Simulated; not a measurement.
# Mo4Te8, a composed functional: a self-consistent calculation at fixed positions

Program: an electronic-structure code (development build), plane waves with its own PAW datasets. The cell is strained, with displaced atoms. It was generated, and needn't be a real material.

## Input

Lengths are in Å, energies in eV and positions fractional. Keys for the starting density, mixing and convergence are left out.

```yaml
crystal:
  lattice:
    - [5.178314, 3.119419, 0.042057]
    - [-1.728152, 3.122965, -0.052228]
    - [1.912149, 2.989886, 14.187366]
  atoms:
    - { symbol: Mo, position: [0.050617, 0.361096, 0.243299] }
    - { symbol: Mo, position: [0.585141, 0.847805, 0.265112] }
    - { symbol: Mo, position: [0.468827, 0.09637, 0.763285] }
    - { symbol: Mo, position: [0.957901, 0.605571, 0.751902] }
    - { symbol: Te, position: [0.345066, 0.760574, 0.639036] }
    - { symbol: Te, position: [0.914094, 0.196208, 0.621136] }
    - { symbol: Te, position: [0.25587, 0.849899, 0.130385] }
    - { symbol: Te, position: [0.799687, 0.362434, 0.118032] }
    - { symbol: Te, position: [0.209889, 0.511852, 0.877158] }
    - { symbol: Te, position: [0.733476, 0.132354, 0.872133] }
    - { symbol: Te, position: [0.107166, 0.854548, 0.371759] }
    - { symbol: Te, position: [0.682086, 0.27746, 0.37723] }
kpoints:
  mp_grid: { grid: [3, 5, 2], shift: [0.5, 0.0, 0.5] }
magnetization:
  spin_polarized: false
scf:
  occupations: { method: fermi_dirac, width: 0.0285 }
  lower_state_search: "off"
hamiltonian:
  pseudopotentials: { kind: paw }
  xc:
    exchange: { pbe: { weight: 1.0, kappa: 0.676, mu: 0.1909 } }
    correlation: lda
basis:
  ecutwfc: 420
```

## Result

- Free energy: -76011.8034 eV per cell, -6334.3170 eV per atom (its zero depends on the PAW datasets)
- Energy extrapolated to zero smearing: -76011.8034 eV per cell
- Valence electrons: 184
- k-points at the start of the run: 15
- Spin: not polarised

Electrons near each atom are the smooth valence density's integral over a sphere (radii in Å: Mo 1.40, Te 1.40). The spheres may overlap, only waves up to 11 Å⁻¹ are summed, and the values aren't ionic charges.

| Atom | Electrons |
|---|---|
| Mo 1 | 13.07 |
| Mo 2 | 12.64 |
| Mo 3 | 12.82 |
| Mo 4 | 12.98 |
| Te 5 | 14.34 |
| Te 6 | 14.27 |
| Te 7 | 14.35 |
| Te 8 | 14.22 |
| Te 9 | 14.34 |
| Te 10 | 14.43 |
| Te 11 | 14.31 |
| Te 12 | 14.44 |

Long-wave Fourier components of the smooth valence density, as its integral over the cell times exp(-iG·r), in electrons:

| h k l | d, Å | Re | Im |
|---|---|---|---|
| 0 0 1 | 14.187 | 1.44 | 0.78 |
| 0 0 2 | 7.093 | -51.1 | 3.96 |
| 1 0 1 | 5.926 | 4.01 | -5.47 |
| 1 0 0 | 5.891 | 15.5 | 2.46 |
| 1 0 2 | 5.125 | -9.06 | -3.93 |
| 1 0 -1 | 5.058 | -7.71 | 2.26 |
| 0 0 3 | 4.729 | 0.37 | -2.28 |
| 1 0 3 | 4.166 | 4.19 | 2.49 |
| 1 0 -2 | 4.106 | 9.24 | 5.56 |
| 0 1 0 | 3.551 | 4.52 | -7.21 |
| 0 0 4 | 3.547 | -49.7 | -3.44 |
| 0 1 1 | 3.525 | -6.40 | -5.93 |
| 1 0 4 | 3.389 | -1.28 | 4.62 |
| 0 1 -1 | 3.369 | -12.9 | -2.44 |

This state isn't known to be the ground state.
